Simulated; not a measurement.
# Ru4Tb2Si4, PBE: a self-consistent calculation at fixed positions

Program: an electronic-structure code (development build), plane waves with its own PAW datasets. The cell matches entry 1537708 of the Crystallography Open Database, at 0.994 times its volume per atom.

## Input

Lengths are in Å, energies in eV and positions fractional. Keys for the starting density, mixing and convergence are left out.

```yaml
crystal:
  lattice:
    - [0.0, 0.0, 9.49941622]
    - [-4.1190746, 4.1190746, 0.0]
    - [2.0595373, 2.0595373, -4.74970811]
  atoms:
    - { symbol: Ru, position: [0.0, 0.75, 0.5], spin: 2.0 }
    - { symbol: Ru, position: [0.5, 0.25, 0.5], spin: -2.0 }
    - { symbol: Ru, position: [0.0, 0.25, 0.5], spin: 2.0 }
    - { symbol: Ru, position: [0.5, 0.75, 0.5], spin: -2.0 }
    - { symbol: Tb, position: [0.0, 0.0, 0.0], spin: 6.0 }
    - { symbol: Tb, position: [0.5, 0.5, 0.0], spin: -6.0 }
    - { symbol: Si, position: [0.371, 0.0, 0.0] }
    - { symbol: Si, position: [0.871, 0.5, 0.0] }
    - { symbol: Si, position: [0.129, 0.5, 0.0] }
    - { symbol: Si, position: [0.629, 0.0, 0.0] }
kpoints:
  mp_grid: { grid: [4, 3, 6], shift: [0.0, 0.0, 0.5] }
magnetization:
  spin_polarized: true
scf:
  occupations: { method: fermi_dirac, width: 0.0599 }
hamiltonian:
  pseudopotentials: { kind: paw }
  xc: pbe
basis:
  ecutwfc: 420
```

## Result

- Free energy: -45954.1307 eV per cell, -4595.4131 eV per atom (its zero depends on the PAW datasets)
- Energy extrapolated to zero smearing: -45954.0410 eV per cell
- Valence electrons: 118
- k-points at the start of the run: 36 (the crystal's symmetry wasn't imposed)
- Spin: collinear
- Total spin moment of the cell: about 0.0 μB

Electrons near each atom are the smooth valence density's integral over a sphere (radii in Å: Ru 1.40, Tb 1.40, Si 1.40). The spheres may overlap, only waves up to 11 Å⁻¹ are summed, and the values aren't ionic charges. The spin moments are the program's own, from other spheres that don't overlap.

| Atom | Electrons | Spin moment, μB |
|---|---|---|
| Ru 1 | 15.55 | 0.00 |
| Ru 2 | 15.55 | 0.00 |
| Ru 3 | 15.55 | 0.00 |
| Ru 4 | 15.55 | 0.00 |
| Tb 5 | 16.75 | 5.92 |
| Tb 6 | 16.74 | -5.92 |
| Si 7 | 4.09 | 0.00 |
| Si 8 | 4.09 | 0.00 |
| Si 9 | 4.09 | 0.00 |
| Si 10 | 4.09 | 0.00 |

Long-wave Fourier components of the smooth valence density, as its integral over the cell times exp(-iG·r), in electrons:

| h k l | d, Å | Re | Im |
|---|---|---|---|
| 2 0 -1 | 4.750 | -22.4 | 0.00 |
| 1 1 0 | 3.779 | 21.9 | 0.00 |
| 1 1 -1 | 3.779 | 21.9 | 0.00 |
| 1 -1 0 | 3.779 | 21.9 | 0.00 |
| 1 -1 -1 | 3.779 | 21.9 | 0.00 |
| 0 0 1 | 2.913 | -11.2 | 0.00 |
| 0 2 0 | 2.913 | -11.2 | 0.00 |
| 3 1 -2 | 2.510 | 21.4 | 0.00 |
| 3 1 -1 | 2.510 | 21.5 | 0.00 |
| 3 -1 -2 | 2.510 | 21.5 | 0.00 |
| 3 -1 -1 | 2.510 | 21.4 | 0.00 |
| 2 0 0 | 2.483 | 50.8 | 0.00 |
| 2 0 -2 | 2.483 | 50.8 | 0.00 |
| 2 2 -1 | 2.483 | 50.8 | 0.00 |

This state isn't known to be the ground state. An open f shell has many self-consistent states, and a run often ends in a higher one.
